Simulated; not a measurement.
# La2Zn8, PBE: a self-consistent calculation at fixed positions

Program: an electronic-structure code (development build), plane waves with its own PAW datasets. The cell is strained, with displaced atoms. It was generated, and needn't be a real material.

## Input

Lengths are in Å, energies in eV and positions fractional. Keys for the starting density, mixing and convergence are left out.

```yaml
crystal:
  lattice:
    - [3.167355, 5.145928, -0.023029]
    - [3.189795, -5.159725, 0.001097]
    - [0.021177, 0.014323, -6.133544]
  atoms:
    - { symbol: La, position: [0.757383, 0.250664, 0.78117] }
    - { symbol: La, position: [0.293071, 0.719818, 0.256681] }
    - { symbol: Zn, position: [0.195521, 0.845441, 0.743993] }
    - { symbol: Zn, position: [0.900164, 0.191314, 0.242278] }
    - { symbol: Zn, position: [0.410065, 0.61735, 0.757748] }
    - { symbol: Zn, position: [0.542319, 0.315345, 0.231586] }
    - { symbol: Zn, position: [0.226803, 0.241631, 0.016645] }
    - { symbol: Zn, position: [0.811892, 0.848084, 0.467351] }
    - { symbol: Zn, position: [0.762646, 0.786413, 0.003631] }
    - { symbol: Zn, position: [0.242566, 0.250284, 0.52343] }
kpoints:
  mp_grid: { grid: [4, 4, 3], shift: [0.5, 0.5, 0.0] }
magnetization:
  spin_polarized: false
scf:
  occupations: { method: fermi_dirac, width: 0.0247 }
  lower_state_search: "off"
hamiltonian:
  pseudopotentials: { kind: paw }
  xc: pbe
basis:
  ecutwfc: 420
```

## Result

- Free energy: -39054.1348 eV per cell, -3905.4135 eV per atom (its zero depends on the PAW datasets)
- Energy extrapolated to zero smearing: -39054.1291 eV per cell
- Valence electrons: 118
- k-points at the start of the run: 24
- Spin: not polarised

Electrons near each atom are the smooth valence density's integral over a sphere (radii in Å: La 1.40, Zn 1.40). The spheres may overlap, only waves up to 11 Å⁻¹ are summed, and the values aren't ionic charges.

| Atom | Electrons |
|---|---|
| La 1 | 8.19 |
| La 2 | 8.23 |
| Zn 3 | 11.28 |
| Zn 4 | 11.58 |
| Zn 5 | 11.49 |
| Zn 6 | 11.43 |
| Zn 7 | 11.52 |
| Zn 8 | 11.21 |
| Zn 9 | 11.22 |
| Zn 10 | 11.38 |

Long-wave Fourier components of the smooth valence density, as its integral over the cell times exp(-iG·r), in electrons:

| h k l | d, Å | Re | Im |
|---|---|---|---|
| 0 0 1 | 6.133 | 3.49 | -2.10 |
| 0 1 0 | 5.421 | 5.31 | -6.11 |
| 1 0 0 | 5.400 | -1.89 | -7.12 |
| 1 -1 0 | 5.153 | 22.6 | 10.5 |
| 1 0 1 | 4.070 | 10.4 | 0.58 |
| 0 1 1 | 4.069 | -22.0 | -2.71 |
| 0 1 -1 | 4.055 | 14.9 | 0.26 |
| 1 0 -1 | 4.036 | -16.4 | 5.48 |
| 1 -1 1 | 3.954 | 1.02 | -4.47 |
| 1 -1 -1 | 3.936 | -1.43 | 4.00 |
| 1 1 0 | 3.179 | 8.11 | 5.65 |
| 0 0 2 | 3.067 | -8.70 | -1.97 |
| 1 -2 0 | 3.028 | 5.07 | 0.65 |
| 2 -1 0 | 3.017 | -5.29 | 7.29 |

This state isn't known to be the ground state.
